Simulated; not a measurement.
# CCe3Te, PBE: a self-consistent calculation at fixed positions

Program: an electronic-structure code (development build), plane waves with its own PAW datasets. The cell is a known structure type with other elements put in, then strained and with its atoms displaced. It was generated, and needn't be a real material.

## Input

Lengths are in Å, energies in eV and positions fractional. Keys for the starting density, mixing and convergence are left out.

```yaml
crystal:
  lattice:
    - [5.548061, 0.053189, -0.034986]
    - [0.053189, 5.079875, -0.091454]
    - [-0.034986, -0.091454, 5.105633]
  atoms:
    - { symbol: C, position: [0.478541, 0.530488, 0.528672] }
    - { symbol: Ce, position: [0.494969, 0.516793, 0.009494] }
    - { symbol: Ce, position: [0.016829, 0.512308, 0.488777] }
    - { symbol: Ce, position: [0.499906, 0.993276, 0.531078] }
    - { symbol: Te, position: [0.998554, 0.002387, 0.015833] }
kpoints:
  mp_grid: { grid: [3, 4, 4], shift: [0.0, 0.0, 0.0] }
magnetization:
  spin_polarized: false
scf:
  occupations: { method: tetrahedron }
  lower_state_search: "off"
hamiltonian:
  pseudopotentials: { kind: paw }
  xc: pbe
basis:
  ecutwfc: 420
```

## Result

- Free energy: -26959.4845 eV per cell, -5391.8969 eV per atom (its zero depends on the PAW datasets)
- Valence electrons: 56
- k-points at the start of the run: 26
- Spin: not polarised

Electrons near each atom are the smooth valence density's integral over a sphere (radii in Å: C 1.06, Ce 1.40, Te 1.40). The spheres may overlap, only waves up to 11 Å⁻¹ are summed, and the values aren't ionic charges.

| Atom | Electrons |
|---|---|
| C 1 | 3.63 |
| Ce 2 | 9.39 |
| Ce 3 | 9.33 |
| Ce 4 | 9.42 |
| Te 5 | 14.03 |

Long-wave Fourier components of the smooth valence density, as its integral over the cell times exp(-iG·r), in electrons:

| h k l | d, Å | Re | Im |
|---|---|---|---|
| 1 0 0 | 5.547 | 0.95 | -1.59 |
| 0 0 1 | 5.103 | 1.33 | -0.14 |
| 0 1 0 | 5.077 | 1.31 | 2.37 |
| 1 1 0 | 3.782 | 8.01 | 0.16 |
| 1 0 -1 | 3.779 | 7.72 | 3.94 |
| 1 0 1 | 3.732 | 7.76 | -1.97 |
| 1 -1 0 | 3.709 | 7.70 | 2.54 |
| 0 1 -1 | 3.665 | 7.95 | -1.18 |
| 0 1 1 | 3.536 | 7.70 | -0.48 |
| 1 1 -1 | 3.091 | 21.2 | 0.44 |
| 1 -1 1 | 3.026 | 20.7 | -1.60 |
| 1 1 1 | 2.989 | 20.4 | -2.19 |
| 1 -1 -1 | 2.975 | 20.5 | 1.09 |
| 2 0 0 | 2.773 | 22.7 | 0.22 |

This state isn't known to be the ground state.
